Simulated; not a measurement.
# Ga4Tl10Si2, r2SCAN: a self-consistent calculation at fixed positions

Program: an electronic-structure code (development build), plane waves with its own PAW datasets. The cell is a known structure type with other elements put in, at an estimated volume. It was generated, and needn't be a real material.

## Input

Lengths are in Å, energies in eV and positions fractional. Keys for the starting density, mixing and convergence are left out.

```yaml
crystal:
  lattice:
    - [0.0, 0.0, 5.71064]
    - [5.857908, -5.857908, 2.85532]
    - [5.857908, 5.857908, -2.85532]
  atoms:
    - { symbol: Ga, position: [0.6683, 0.5, 0.8366] }
    - { symbol: Ga, position: [0.1683, 0.1634, 0.5] }
    - { symbol: Ga, position: [0.3317, 0.5, 0.1634] }
    - { symbol: Ga, position: [0.8317, 0.8366, 0.5] }
    - { symbol: Tl, position: [0.21346, 0.85692, 0.28384] }
    - { symbol: Tl, position: [0.07038, 0.71616, 0.85692] }
    - { symbol: Tl, position: [0.78654, 0.14308, 0.71616] }
    - { symbol: Tl, position: [0.92962, 0.28384, 0.14308] }
    - { symbol: Tl, position: [0.28654, 0.28384, 0.85692] }
    - { symbol: Tl, position: [0.42962, 0.85692, 0.71616] }
    - { symbol: Tl, position: [0.71346, 0.71616, 0.14308] }
    - { symbol: Tl, position: [0.57038, 0.14308, 0.28384] }
    - { symbol: Tl, position: [0.75, 0.5, 0.5] }
    - { symbol: Tl, position: [0.25, 0.5, 0.5] }
    - { symbol: Si, position: [0.25, 0.0, 0.0] }
    - { symbol: Si, position: [0.75, 0.0, 0.0] }
kpoints:
  mp_grid: { grid: [4, 2, 2], shift: [0.0, 0.5, 0.5] }
magnetization:
  spin_polarized: false
scf:
  occupations: { method: fermi_dirac }
  lower_state_search: "off"
hamiltonian:
  pseudopotentials: { kind: paw }
  xc: r2scan
basis:
  ecutwfc: 500
```

## Result

- Free energy: -131020.4082 eV per cell, -8188.7755 eV per atom (its zero depends on the PAW datasets)
- Energy extrapolated to zero smearing: -131020.2522 eV per cell
- Valence electrons: 190
- k-points at the start of the run: 7
- Spin: not polarised

Electrons near each atom are the smooth valence density's integral over a sphere (radii in Å: Ga 1.40, Tl 1.40, Si 1.40). The spheres may overlap, only waves up to 11 Å⁻¹ are summed, and the values aren't ionic charges.

| Atom | Electrons |
|---|---|
| Ga 1 | 11.74 |
| Ga 2 | 11.74 |
| Ga 3 | 11.74 |
| Ga 4 | 11.74 |
| Tl 5 | 11.31 |
| Tl 6 | 11.30 |
| Tl 7 | 11.31 |
| Tl 8 | 11.30 |
| Tl 9 | 11.31 |
| Tl 10 | 11.30 |
| Tl 11 | 11.31 |
| Tl 12 | 11.30 |
| Tl 13 | 11.35 |
| Tl 14 | 11.35 |
| Si 15 | 3.06 |
| Si 16 | 3.06 |

Long-wave Fourier components of the smooth valence density, as its integral over the cell times exp(-iG·r), in electrons:

| h k l | d, Å | Re | Im |
|---|---|---|---|
| 0 0 1 | 8.284 | -9.22 | 0.00 |
| 0 1 0 | 8.284 | -9.22 | 0.00 |
| 0 1 1 | 5.858 | -8.02 | 0.00 |
| 0 1 -1 | 5.858 | -8.06 | 0.00 |
| 0 0 2 | 4.142 | -7.87 | 0.00 |
| 0 2 0 | 4.142 | -7.87 | 0.00 |
| 1 0 1 | 3.861 | -10.9 | 0.00 |
| 1 0 -2 | 3.861 | 10.9 | 0.00 |
| 1 1 1 | 3.861 | 10.9 | 0.00 |
| 1 1 -2 | 3.861 | -10.9 | 0.00 |
| 1 2 0 | 3.861 | -10.9 | 0.00 |
| 1 2 -1 | 3.861 | 10.9 | 0.00 |
| 1 -1 0 | 3.861 | 10.9 | 0.00 |
| 1 -1 -1 | 3.861 | -10.9 | 0.00 |

This state isn't known to be the ground state.
